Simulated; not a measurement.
# Ge2Lu2I2, PBE: a self-consistent calculation at fixed positions

Program: an electronic-structure code (development build), plane waves with its own PAW datasets. The cell is a known structure type with other elements put in, at an estimated volume. It was generated, and needn't be a real material.

## Input

Lengths are in Å, energies in eV and positions fractional. Keys for the starting density, mixing and convergence are left out.

```yaml
crystal:
  lattice:
    - [4.973099, 0.0, 0.0]
    - [-2.486549, 4.306834, 0.0]
    - [0.0, 0.0, 8.081697]
  atoms:
    - { symbol: Ge, position: [0.3333, 0.6667, 0.2886] }
    - { symbol: Ge, position: [0.6666, 0.3333, 0.7886] }
    - { symbol: Lu, position: [0.0, 0.0, 0.9941] }
    - { symbol: Lu, position: [0.0, 0.0, 0.4941] }
    - { symbol: I, position: [0.3333, 0.6667, 0.7] }
    - { symbol: I, position: [0.6666, 0.3333, 0.2] }
kpoints:
  mp_grid: { grid: [4, 4, 3], shift: [0.0, 0.0, 0.0] }
magnetization:
  spin_polarized: false
scf:
  occupations: { method: fermi_dirac }
  lower_state_search: "off"
hamiltonian:
  pseudopotentials: { kind: paw }
  xc: pbe
basis:
  ecutwfc: 420
```

## Result

- Free energy: -53079.2982 eV per cell, -8846.5497 eV per atom (its zero depends on the PAW datasets)
- Energy extrapolated to zero smearing: -53079.2237 eV per cell
- Valence electrons: 112
- k-points at the start of the run: 17
- Spin: not polarised

Electrons near each atom are the smooth valence density's integral over a sphere (radii in Å: Ge 1.40, Lu 1.40, I 1.40). The spheres may overlap, only waves up to 11 Å⁻¹ are summed, and the values aren't ionic charges.

| Atom | Electrons |
|---|---|
| Ge 1 | 12.71 |
| Ge 2 | 12.71 |
| Lu 3 | 22.65 |
| Lu 4 | 22.65 |
| I 5 | 15.04 |
| I 6 | 15.04 |

Long-wave Fourier components of the smooth valence density, as its integral over the cell times exp(-iG·r), in electrons:

| h k l | d, Å | Re | Im |
|---|---|---|---|
| 0 1 0 | 4.307 | 16.1 | 0.00 |
| 1 -1 0 | 4.307 | 16.1 | -0.01 |
| 1 0 0 | 4.307 | 16.1 | -0.01 |
| 0 0 2 | 4.041 | -0.60 | -1.24 |
| 0 1 1 | 3.801 | -1.39 | -10.9 |
| 0 1 -1 | 3.801 | 1.39 | -10.9 |
| 1 -1 1 | 3.801 | -1.39 | -10.9 |
| 1 -1 -1 | 3.801 | 1.40 | -10.9 |
| 1 0 1 | 3.801 | 1.39 | 10.9 |
| 1 0 -1 | 3.801 | -1.40 | 10.9 |
| 0 1 2 | 2.947 | 50.1 | 3.90 |
| 0 1 -2 | 2.947 | 50.1 | -3.90 |
| 1 0 2 | 2.947 | 50.1 | 3.91 |
| 1 0 -2 | 2.947 | 50.1 | -3.90 |

This state isn't known to be the ground state.
